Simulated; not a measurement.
# SiBi2Mg2, PBE: a self-consistent calculation at fixed positions

Program: an electronic-structure code (development build), plane waves with its own PAW datasets. The cell is a known structure type with other elements put in, then strained and with its atoms displaced. It was generated, and needn't be a real material.

## Input

Lengths are in Å, energies in eV and positions fractional. Keys for the starting density, mixing and convergence are left out.

```yaml
crystal:
  lattice:
    - [4.478763, 0.031222, -0.022364]
    - [-2.212342, 4.081685, 0.01336]
    - [-0.036729, 0.00413, 7.634836]
  atoms:
    - { symbol: Si, position: [0.940032, 0.018782, 0.984098] }
    - { symbol: Bi, position: [0.686917, 0.375547, 0.229464] }
    - { symbol: Bi, position: [0.352443, 0.701065, 0.771017] }
    - { symbol: Mg, position: [0.656185, 0.342321, 0.628007] }
    - { symbol: Mg, position: [0.300859, 0.609493, 0.374714] }
kpoints:
  mp_grid: { grid: [5, 5, 3], shift: [0.0, 0.5, 0.5] }
magnetization:
  spin_polarized: false
scf:
  occupations: { method: fermi_dirac }
  lower_state_search: "off"
hamiltonian:
  pseudopotentials: { kind: paw }
  xc: pbe
basis:
  ecutwfc: 420
```

## Result

- Free energy: -29275.3203 eV per cell, -5855.0641 eV per atom (its zero depends on the PAW datasets)
- Energy extrapolated to zero smearing: -29275.3127 eV per cell
- Valence electrons: 54
- k-points at the start of the run: 38
- Spin: not polarised

Electrons near each atom are the smooth valence density's integral over a sphere (radii in Å: Si 1.40, Bi 1.40, Mg 1.40). The spheres may overlap, only waves up to 11 Å⁻¹ are summed, and the values aren't ionic charges.

| Atom | Electrons |
|---|---|
| Si 1 | 2.76 |
| Bi 2 | 12.98 |
| Bi 3 | 12.97 |
| Mg 4 | 8.92 |
| Mg 5 | 8.99 |

Long-wave Fourier components of the smooth valence density, as its integral over the cell times exp(-iG·r), in electrons:

| h k l | d, Å | Re | Im |
|---|---|---|---|
| 0 0 1 | 7.635 | -6.19 | 0.40 |
| 0 1 0 | 4.097 | -19.2 | 0.76 |
| 1 0 0 | 3.952 | -15.1 | 0.96 |
| 1 -1 0 | 3.907 | -13.9 | -0.23 |
| 0 0 2 | 3.817 | -17.8 | 0.41 |
| 0 1 1 | 3.612 | -0.16 | 6.30 |
| 0 1 -1 | 3.608 | 14.9 | -4.02 |
| 1 0 -1 | 3.522 | -1.40 | 4.55 |
| 1 0 1 | 3.498 | 10.9 | -1.88 |
| 1 -1 -1 | 3.491 | 10.1 | 2.34 |
| 1 -1 1 | 3.466 | -1.85 | -1.50 |
| 0 1 2 | 2.795 | -5.06 | -2.31 |
| 0 1 -2 | 2.791 | 21.1 | -0.91 |
| 1 0 -2 | 2.757 | -7.57 | -2.18 |

This state isn't known to be the ground state.
